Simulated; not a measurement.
# NdB2, PBE +U: a self-consistent calculation at fixed positions

Program: an electronic-structure code (development build), plane waves with its own PAW datasets. The cell is a known structure type with other elements put in, then strained and with its atoms displaced. It was generated, and needn't be a real material.

## Input

Lengths are in Å, energies in eV and positions fractional. Keys for the starting density, mixing and convergence are left out.

```yaml
crystal:
  lattice:
    - [1.703726, 2.975723, -0.028541]
    - [-1.704682, 2.976275, -0.006798]
    - [-0.026399, -0.024773, 4.123538]
  atoms:
    - { symbol: Nd, position: [0.014282, 0.987645, 0.995597] }
    - { symbol: B, position: [0.330902, 0.335585, 0.509003] }
    - { symbol: B, position: [0.650915, 0.693953, 0.506094] }
kpoints:
  mp_grid: { grid: [6, 6, 5], shift: [0.0, 0.0, 0.0] }
magnetization:
  spin_polarized: true
scf:
  occupations: { method: gaussian, width: 0.1257 }
hamiltonian:
  pseudopotentials: { kind: paw }
  xc: pbe
  hubbard:
    projectors: all-electron-ortho-atomic
    sites: [{ species: Nd, l: f, u_eff: 7.36 }]
basis:
  ecutwfc: 420
```

## Result

- Free energy: -7642.8910 eV per cell, -2547.6303 eV per atom (its zero depends on the PAW datasets)
- Energy extrapolated to zero smearing: -7642.8860 eV per cell
- Valence electrons: 20
- k-points at the start of the run: 92
- Spin: collinear
- Total spin moment of the cell: about 3.3 μB

Electrons near each atom are the smooth valence density's integral over a sphere (radii in Å: Nd 1.40, B 1.15). The spheres may overlap, only waves up to 11 Å⁻¹ are summed, and the values aren't ionic charges. The spin moments are the program's own, from other spheres that don't overlap.

| Atom | Electrons | Spin moment, μB |
|---|---|---|
| Nd 1 | 11.62 | 3.03 |
| B 2 | 2.77 | 0.00 |
| B 3 | 2.77 | 0.00 |

Eigenvalues of the Hubbard occupation matrices (spin up; spin down):

- Nd 1 4f: 0.01 0.01 0.01 0.01 0.99 1.00 1.00; 0.00 0.00 0.00 0.00 0.00 0.01 0.01

Long-wave Fourier components of the smooth valence density, as its integral over the cell times exp(-iG·r), in electrons:

| h k l | d, Å | Re | Im |
|---|---|---|---|
| 0 0 1 | 4.123 | 4.97 | 0.45 |
| 1 1 0 | 2.976 | 4.95 | -0.02 |
| 0 1 0 | 2.958 | 5.20 | 0.61 |
| 1 0 0 | 2.957 | 4.88 | -0.66 |
| 1 1 -1 | 2.427 | 5.69 | -0.17 |
| 1 0 -1 | 2.422 | 5.62 | -0.44 |
| 0 1 1 | 2.409 | 5.39 | 0.37 |
| 1 1 1 | 2.399 | 5.53 | -0.01 |
| 0 1 -1 | 2.398 | 5.33 | 0.20 |
| 1 0 1 | 2.384 | 5.49 | -0.28 |
| 0 0 2 | 2.062 | 4.30 | 0.08 |
| 1 2 0 | 1.715 | 2.16 | 0.08 |
| 2 1 0 | 1.714 | 2.19 | -0.18 |
| 1 0 -2 | 1.705 | 1.69 | -0.31 |

This state isn't known to be the ground state. An open f shell has many self-consistent states, and a run often ends in a higher one.
